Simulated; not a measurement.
# Ag2K2F8, PBE: a self-consistent calculation at fixed positions

Program: an electronic-structure code (development build), plane waves with its own PAW datasets. The cell is disordered. It was generated, and needn't be a real material.

## Input

Lengths are in Å, energies in eV and positions fractional. Keys for the starting density, mixing and convergence are left out.

```yaml
crystal:
  lattice:
    - [5.617955, -0.224628, 0.35239]
    - [0.622161, 5.749661, -0.578721]
    - [1.46726, -0.144672, 6.920792]
  atoms:
    - { symbol: Ag, position: [0.968465, 0.259589, 0.127353] }
    - { symbol: Ag, position: [0.246346, 0.646716, 0.464185] }
    - { symbol: K, position: [0.325471, 0.712345, 0.970368] }
    - { symbol: K, position: [0.494365, 0.154044, 0.593339] }
    - { symbol: F, position: [0.574421, 0.083457, 0.145804] }
    - { symbol: F, position: [0.841112, 0.525037, 0.438781] }
    - { symbol: F, position: [0.227211, 0.062617, 0.305017] }
    - { symbol: F, position: [0.648203, 0.27818, 0.945666] }
    - { symbol: F, position: [0.962128, 0.17269, 0.781642] }
    - { symbol: F, position: [0.781507, 0.737128, 0.664481] }
    - { symbol: F, position: [0.999996, 0.016521, 0.536443] }
    - { symbol: F, position: [0.889612, 0.489623, 0.861412] }
kpoints:
  mp_grid: { grid: [4, 3, 3], shift: [0.5, 0.0, 0.5] }
magnetization:
  spin_polarized: false
scf:
  occupations: { method: fermi_dirac }
  lower_state_search: "off"
hamiltonian:
  pseudopotentials: { kind: paw }
  xc: pbe
basis:
  ecutwfc: 420
```

## Result

- Free energy: -24708.6409 eV per cell, -2059.0534 eV per atom (its zero depends on the PAW datasets)
- Energy extrapolated to zero smearing: -24708.4941 eV per cell
- Valence electrons: 112
- k-points at the start of the run: 18
- Spin: not polarised

Electrons near each atom are the smooth valence density's integral over a sphere (radii in Å: Ag 1.40, K 1.40, F 0.96). The spheres may overlap, only waves up to 11 Å⁻¹ are summed, and the values aren't ionic charges.

| Atom | Electrons |
|---|---|
| Ag 1 | 17.73 |
| Ag 2 | 17.68 |
| K 3 | 7.79 |
| K 4 | 7.80 |
| F 5 | 6.53 |
| F 6 | 6.55 |
| F 7 | 6.54 |
| F 8 | 6.54 |
| F 9 | 6.53 |
| F 10 | 6.53 |
| F 11 | 6.52 |
| F 12 | 6.53 |

Long-wave Fourier components of the smooth valence density, as its integral over the cell times exp(-iG·r), in electrons:

| h k l | d, Å | Re | Im |
|---|---|---|---|
| 0 0 1 | 6.769 | -6.05 | -3.48 |
| 0 1 0 | 5.762 | -2.00 | -13.9 |
| 1 0 0 | 5.404 | 20.1 | -0.17 |
| 1 0 1 | 4.941 | -13.5 | 13.2 |
| 0 1 -1 | 4.664 | 9.19 | -19.7 |
| 0 1 1 | 4.156 | -7.58 | -27.5 |
| 1 1 0 | 4.133 | 11.9 | -13.4 |
| 1 -1 0 | 3.775 | -24.1 | 7.08 |
| 1 -1 1 | 3.755 | -4.18 | 19.3 |
| 1 0 -1 | 3.748 | 12.1 | 15.5 |
| 1 1 1 | 3.747 | -6.14 | -16.4 |
| 0 0 2 | 3.385 | 18.0 | -4.80 |
| 1 1 -1 | 3.342 | 8.44 | -13.7 |
| 1 0 2 | 3.309 | 5.21 | -11.2 |

This state isn't known to be the ground state.
